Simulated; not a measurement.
# CdEr, r2SCAN: a self-consistent calculation at fixed positions

Program: an electronic-structure code (development build), plane waves with its own PAW datasets. The cell is a known structure type with other elements put in, then strained and with its atoms displaced. It was generated, and needn't be a real material.

## Input

Lengths are in Å, energies in eV and positions fractional. Keys for the starting density, mixing and convergence are left out.

```yaml
crystal:
  lattice:
    - [3.621988, 0.008755, -0.008459]
    - [0.008755, 3.632422, 0.008099]
    - [-0.008459, 0.008099, 3.642683]
  atoms:
    - { symbol: Cd, position: [0.450678, 0.525033, 0.516154] }
    - { symbol: Er, position: [0.969373, 0.996198, 0.984786] }
kpoints:
  mp_grid: { grid: [5, 5, 5], shift: [0.0, 0.0, 0.0] }
magnetization:
  spin_polarized: false
scf:
  occupations: { method: fermi_dirac }
  lower_state_search: "off"
hamiltonian:
  pseudopotentials: { kind: paw }
  xc: r2scan
basis:
  ecutwfc: 500
```

## Result

- Free energy: -20365.6111 eV per cell, -10182.8055 eV per atom (its zero depends on the PAW datasets)
- Energy extrapolated to zero smearing: -20365.4300 eV per cell
- Valence electrons: 42
- k-points at the start of the run: 63
- Spin: not polarised

Electrons near each atom are the smooth valence density's integral over a sphere (radii in Å: Cd 1.40, Er 1.40). The spheres may overlap, only waves up to 11 Å⁻¹ are summed, and the values aren't ionic charges.

| Atom | Electrons |
|---|---|
| Cd 1 | 18.92 |
| Er 2 | 20.00 |

Long-wave Fourier components of the smooth valence density, as the integral over the cell of the density times exp(-iG·r), in electrons:

| h k l | d, Å | Re | Im |
|---|---|---|---|
| 0 0 1 | 3.643 | 1.09 | 3.09 |
| 0 1 0 | 3.632 | 1.27 | 2.77 |
| 1 0 0 | 3.622 | 1.51 | -1.52 |
| 0 1 1 | 2.578 | 24.5 | -1.51 |
| 1 0 -1 | 2.574 | 23.9 | 6.04 |
| 1 1 0 | 2.571 | 24.5 | 4.61 |
| 0 1 -1 | 2.566 | 24.9 | -1.60 |
| 1 0 1 | 2.562 | 24.1 | 6.16 |
| 1 -1 0 | 2.559 | 23.4 | 7.53 |
| 1 1 -1 | 2.101 | 1.49 | -1.12 |
| 1 1 1 | 2.100 | 0.75 | 2.87 |
| 1 -1 -1 | 2.100 | 2.77 | -4.43 |
| 1 -1 1 | 2.087 | 1.52 | -0.60 |
| 0 0 2 | 1.821 | 17.0 | 0.10 |

A later search on this cell and these settings reached a state 17 meV per atom lower, so the state above isn't the ground state. Spin polarisation was switched off, and a magnetic state may lie much lower.
